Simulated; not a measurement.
# Co2La2O6, r2SCAN: a self-consistent calculation at fixed positions

Program: an electronic-structure code (development build), plane waves with its own PAW datasets. The cell is a known structure type with other elements put in, at an estimated volume. It was generated, and needn't be a real material.

## Input

Lengths are in Å, energies in eV and positions fractional. Keys for the starting density, mixing and convergence are left out.

```yaml
crystal:
  lattice:
    - [3.7376205, 3.7376205, 0.0]
    - [3.7376205, -3.7376205, 0.0]
    - [0.0, 0.0, 3.88795832]
  atoms:
    - { symbol: Co, position: [0.0, 0.0, 0.0], spin: 3.0 }
    - { symbol: Co, position: [0.5, 0.5, 0.0], spin: -3.0 }
    - { symbol: La, position: [0.0, 0.5, 0.5], spin: 0.0 }
    - { symbol: La, position: [0.5, 0.0, 0.5], spin: 0.0 }
    - { symbol: O, position: [0.0, 0.0, 0.5], spin: 0.0 }
    - { symbol: O, position: [0.5, 0.5, 0.5], spin: 0.0 }
    - { symbol: O, position: [0.25, 0.25, 0.0], spin: 0.0 }
    - { symbol: O, position: [0.75, 0.75, 0.0], spin: 0.0 }
    - { symbol: O, position: [0.25, 0.75, 0.0], spin: 0.0 }
    - { symbol: O, position: [0.75, 0.25, 0.0], spin: 0.0 }
kpoints:
  mp_grid: { grid: [4, 4, 5], shift: [0.5, 0.5, 0.0] }
magnetization:
  spin_polarized: true
scf:
  occupations: { method: fermi_dirac }
hamiltonian:
  pseudopotentials: { kind: paw }
  xc: r2scan
basis:
  ecutwfc: 500
```

## Result

- Free energy: -26213.5569 eV per cell, -2621.3557 eV per atom (its zero depends on the PAW datasets)
- Energy extrapolated to zero smearing: -26213.5503 eV per cell
- Valence electrons: 92
- k-points at the start of the run: 40 (the crystal's symmetry wasn't imposed)
- Spin: collinear, with every site's spin moment under 0.01 μB

Electrons near each atom are the smooth valence density's integral over a sphere (radii in Å: Co 1.39, La 1.40, O 0.95). The spheres may overlap, only waves up to 11 Å⁻¹ are summed, and the values aren't ionic charges.

| Atom | Electrons |
|---|---|
| Co 1 | 18.05 |
| Co 2 | 18.05 |
| La 3 | 8.13 |
| La 4 | 8.13 |
| O 5 | 5.75 |
| O 6 | 5.75 |
| O 7 | 5.78 |
| O 8 | 5.78 |
| O 9 | 5.78 |
| O 10 | 5.78 |

Long-wave Fourier components of the smooth valence density, as the integral over the cell of the density times exp(-iG·r), in electrons:

| h k l | d, Å | Re | Im |
|---|---|---|---|
| 0 0 1 | 3.888 | 26.5 | 0.00 |
| 1 -1 0 | 3.738 | 26.4 | 0.00 |
| 1 1 0 | 3.738 | 26.4 | 0.00 |
| 1 -1 1 | 2.695 | 21.6 | 0.00 |
| 1 -1 -1 | 2.695 | 21.6 | 0.00 |
| 1 1 1 | 2.695 | 21.6 | 0.00 |
| 1 1 -1 | 2.695 | 21.6 | 0.00 |
| 0 2 0 | 2.643 | 21.2 | 0.00 |
| 2 0 0 | 2.643 | 21.2 | 0.00 |
| 0 2 1 | 2.186 | -3.91 | 0.00 |
| 0 2 -1 | 2.186 | -3.91 | 0.00 |
| 2 0 1 | 2.186 | -3.92 | 0.00 |
| 2 0 -1 | 2.186 | -3.92 | 0.00 |
| 0 0 2 | 1.944 | 38.6 | 0.00 |

This state isn't known to be the ground state.
